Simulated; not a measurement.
# SmFe5, r2SCAN: a self-consistent calculation at fixed positions

Program: an electronic-structure code (development build), plane waves with its own PAW datasets. The cell is strained, with displaced atoms. It was generated, and needn't be a real material.

## Input

Lengths are in Å, energies in eV and positions fractional. Keys for the starting density, mixing and convergence are left out.

```yaml
crystal:
  lattice:
    - [4.932291, -0.019333, 0.042836]
    - [-2.482888, 4.317526, 0.008124]
    - [0.035841, 0.028541, 3.959584]
  atoms:
    - { symbol: Sm, position: [0.998515, 0.973424, 0.006361], spin: 5.0 }
    - { symbol: Fe, position: [0.32962, 0.668088, 0.995], spin: -4.0 }
    - { symbol: Fe, position: [0.668643, 0.357464, 0.002758], spin: 4.0 }
    - { symbol: Fe, position: [0.483551, 0.007263, 0.491639], spin: -4.0 }
    - { symbol: Fe, position: [0.502594, 0.502028, 0.480545], spin: 4.0 }
    - { symbol: Fe, position: [0.002678, 0.512073, 0.511341], spin: -4.0 }
kpoints:
  mp_grid: { grid: [4, 4, 5], shift: [0.5, 0.5, 0.0] }
magnetization:
  spin_polarized: true
scf:
  occupations: { method: fermi_dirac }
hamiltonian:
  pseudopotentials: { kind: paw }
  xc: r2scan
basis:
  ecutwfc: 500
```

## Result

- Free energy: -30686.5944 eV per cell, -5114.4324 eV per atom (its zero depends on the PAW datasets)
- Energy extrapolated to zero smearing: -30686.4981 eV per cell
- Valence electrons: 96
- k-points at the start of the run: 40
- Spin: collinear
- Total spin moment of the cell: about -6.4 μB

Electrons near each atom are the smooth valence density's integral over a sphere (radii in Å: Sm 1.40, Fe 1.40). The spheres may overlap, only waves up to 11 Å⁻¹ are summed, and the values aren't ionic charges. The spin moments are the program's own, from other spheres that don't overlap.

| Atom | Electrons | Spin moment, μB |
|---|---|---|
| Sm 1 | 13.91 | 5.46 |
| Fe 2 | 15.99 | -2.67 |
| Fe 3 | 16.04 | -2.61 |
| Fe 4 | 15.94 | -2.73 |
| Fe 5 | 16.05 | -2.59 |
| Fe 6 | 16.03 | -2.62 |

Long-wave Fourier components of the smooth valence density, as its integral over the cell times exp(-iG·r), in electrons:

| h k l | d, Å | Re | Im |
|---|---|---|---|
| 0 1 0 | 4.307 | -17.1 | 3.71 |
| 1 -1 0 | 4.295 | -14.0 | -5.71 |
| 1 0 0 | 4.265 | -14.9 | -1.36 |
| 0 0 1 | 3.959 | -1.98 | -1.61 |
| 0 1 1 | 2.936 | 6.48 | 1.53 |
| 1 0 1 | 2.935 | 9.20 | 3.58 |
| 1 -1 1 | 2.923 | 8.78 | -1.85 |
| 1 -1 -1 | 2.899 | 9.88 | 2.22 |
| 0 1 -1 | 2.894 | 7.34 | 2.29 |
| 1 0 -1 | 2.870 | 8.08 | -1.15 |
| 1 -2 0 | 2.490 | 16.5 | 0.44 |
| 1 1 0 | 2.473 | 16.9 | -0.23 |
| 2 -1 0 | 2.466 | 16.5 | 3.11 |
| 0 2 0 | 2.154 | 25.6 | 0.53 |

This state isn't known to be the ground state. An open f shell has many self-consistent states, and a run often ends in a higher one.
